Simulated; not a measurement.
# LiCs2F6Ga, PBE: a self-consistent calculation at fixed positions

Program: an electronic-structure code (development build), plane waves with its own PAW datasets. The cell is strained, with displaced atoms. It was generated, and needn't be a real material.

## Input

Lengths are in Å, energies in eV and positions fractional. Keys for the starting density, mixing and convergence are left out.

```yaml
crystal:
  lattice:
    - [3.079332, 5.324523, -0.111737]
    - [-3.075564, 5.322348, -0.095709]
    - [-0.013045, -0.097479, 5.112406]
  atoms:
    - { symbol: Li, position: [0.987613, 0.014905, 0.50089] }
    - { symbol: Cs, position: [0.333533, 0.331292, 0.259319] }
    - { symbol: Cs, position: [0.670225, 0.658036, 0.746474] }
    - { symbol: F, position: [0.137756, 0.133078, 0.772863] }
    - { symbol: F, position: [0.729295, 0.125949, 0.749501] }
    - { symbol: F, position: [0.146479, 0.719973, 0.756425] }
    - { symbol: F, position: [0.280396, 0.856382, 0.255738] }
    - { symbol: F, position: [0.862434, 0.856784, 0.264652] }
    - { symbol: F, position: [0.865494, 0.277327, 0.228374] }
    - { symbol: Ga, position: [0.986531, 0.009142, 0.989581] }
kpoints:
  mp_grid: { grid: [4, 4, 4], shift: [0.5, 0.5, 0.0] }
magnetization:
  spin_polarized: false
scf:
  occupations: { method: fermi_dirac }
  lower_state_search: "off"
hamiltonian:
  pseudopotentials: { kind: paw }
  xc: pbe
basis:
  ecutwfc: 420
```

## Result

- Free energy: -20190.4405 eV per cell, -2019.0440 eV per atom (its zero depends on the PAW datasets)
- Energy extrapolated to zero smearing: -20190.4405 eV per cell
- Valence electrons: 76
- k-points at the start of the run: 32
- Spin: not polarised

Electrons near each atom are the smooth valence density's integral over a sphere (radii in Å: Li 1.40, Cs 1.40, F 0.96, Ga 1.40). The spheres may overlap, only waves up to 11 Å⁻¹ are summed, and the values aren't ionic charges.

| Atom | Electrons |
|---|---|
| Li 1 | 4.05 |
| Cs 2 | 6.71 |
| Cs 3 | 6.71 |
| F 4 | 6.74 |
| F 5 | 6.76 |
| F 6 | 6.71 |
| F 7 | 6.70 |
| F 8 | 6.70 |
| F 9 | 6.73 |
| Ga 10 | 13.17 |

Long-wave Fourier components of the smooth valence density, as its integral over the cell times exp(-iG·r), in electrons:

| h k l | d, Å | Re | Im |
|---|---|---|---|
| 1 0 0 | 5.329 | 22.2 | 0.87 |
| 0 1 0 | 5.327 | 22.0 | -0.23 |
| 1 1 0 | 5.321 | 22.2 | 0.02 |
| 0 0 1 | 5.109 | 9.29 | 0.69 |
| 1 1 -1 | 3.758 | 7.59 | -2.84 |
| 1 0 -1 | 3.733 | 9.83 | -0.45 |
| 0 1 -1 | 3.715 | 8.63 | -3.07 |
| 0 1 1 | 3.660 | 6.95 | -1.02 |
| 1 0 1 | 3.645 | 7.87 | 1.10 |
| 1 1 1 | 3.616 | 8.84 | -0.31 |
| 1 -1 0 | 3.077 | 9.12 | 2.21 |
| 2 1 0 | 3.074 | 9.07 | 0.19 |
| 1 2 0 | 3.072 | 9.07 | 0.37 |
| 2 1 -1 | 2.677 | 7.07 | -0.61 |

This state isn't known to be the ground state.
